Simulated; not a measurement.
# B2Fe4, r2SCAN: a self-consistent calculation at fixed positions

Program: an electronic-structure code (development build), plane waves with its own PAW datasets. The cell is a known structure type with other elements put in, at an estimated volume. It was generated, and needn't be a real material.

## Input

Lengths are in Å, energies in eV and positions fractional. Keys for the starting density, mixing and convergence are left out.

```yaml
crystal:
  lattice:
    - [0.0, 3.092404, 3.092404]
    - [3.092404, 0.0, 3.092404]
    - [3.092404, 3.092404, 0.0]
  atoms:
    - { symbol: B, position: [0.0, 0.0, 0.0] }
    - { symbol: B, position: [0.25, 0.25, 0.25] }
    - { symbol: Fe, position: [0.625, 0.625, 0.625] }
    - { symbol: Fe, position: [0.125, 0.625, 0.625] }
    - { symbol: Fe, position: [0.625, 0.625, 0.125] }
    - { symbol: Fe, position: [0.625, 0.125, 0.625] }
kpoints:
  mp_grid: { grid: [5, 5, 5], shift: [0.0, 0.0, 0.0] }
magnetization:
  spin_polarized: false
scf:
  occupations: { method: fermi_dirac, width: 0.015 }
  lower_state_search: "off"
hamiltonian:
  pseudopotentials: { kind: paw }
  xc: r2scan
basis:
  ecutwfc: 500
```

## Result

- Free energy: -18246.7213 eV per cell, -3041.1202 eV per atom (its zero depends on the PAW datasets)
- Energy extrapolated to zero smearing: -18246.7147 eV per cell
- Valence electrons: 70
- k-points at the start of the run: 10
- Spin: not polarised

Electrons near each atom are the smooth valence density's integral over a sphere (radii in Å: B 1.15, Fe 1.40). The spheres may overlap, only waves up to 11 Å⁻¹ are summed, and the values aren't ionic charges.

| Atom | Electrons |
|---|---|
| B 1 | 2.32 |
| B 2 | 2.32 |
| Fe 3 | 16.86 |
| Fe 4 | 16.86 |
| Fe 5 | 16.86 |
| Fe 6 | 16.86 |

Long-wave Fourier components of the smooth valence density, as its integral over the cell times exp(-iG·r), in electrons:

| h k l | d, Å | Re | Im |
|---|---|---|---|
| 0 0 1 | 3.571 | -16.1 | 16.1 |
| 0 1 0 | 3.571 | -16.1 | 16.1 |
| 1 0 0 | 3.571 | -16.1 | 16.1 |
| 1 1 1 | 3.571 | -16.1 | -16.1 |
| 1 2 1 | 2.187 | 1.12 | 0.00 |
| 2 1 1 | 2.187 | 1.12 | 0.00 |
| 0 1 -1 | 2.187 | 1.12 | 0.00 |
| 1 0 -1 | 2.187 | 1.12 | 0.00 |
| 1 1 2 | 2.187 | 1.12 | 0.00 |
| 1 -1 0 | 2.187 | 1.12 | 0.00 |
| 0 1 2 | 1.865 | 11.2 | 11.2 |
| 0 2 1 | 1.865 | 11.2 | 11.2 |
| 1 0 2 | 1.865 | 11.2 | 11.2 |
| 1 1 -1 | 1.865 | 11.2 | -11.2 |

This state isn't known to be the ground state.
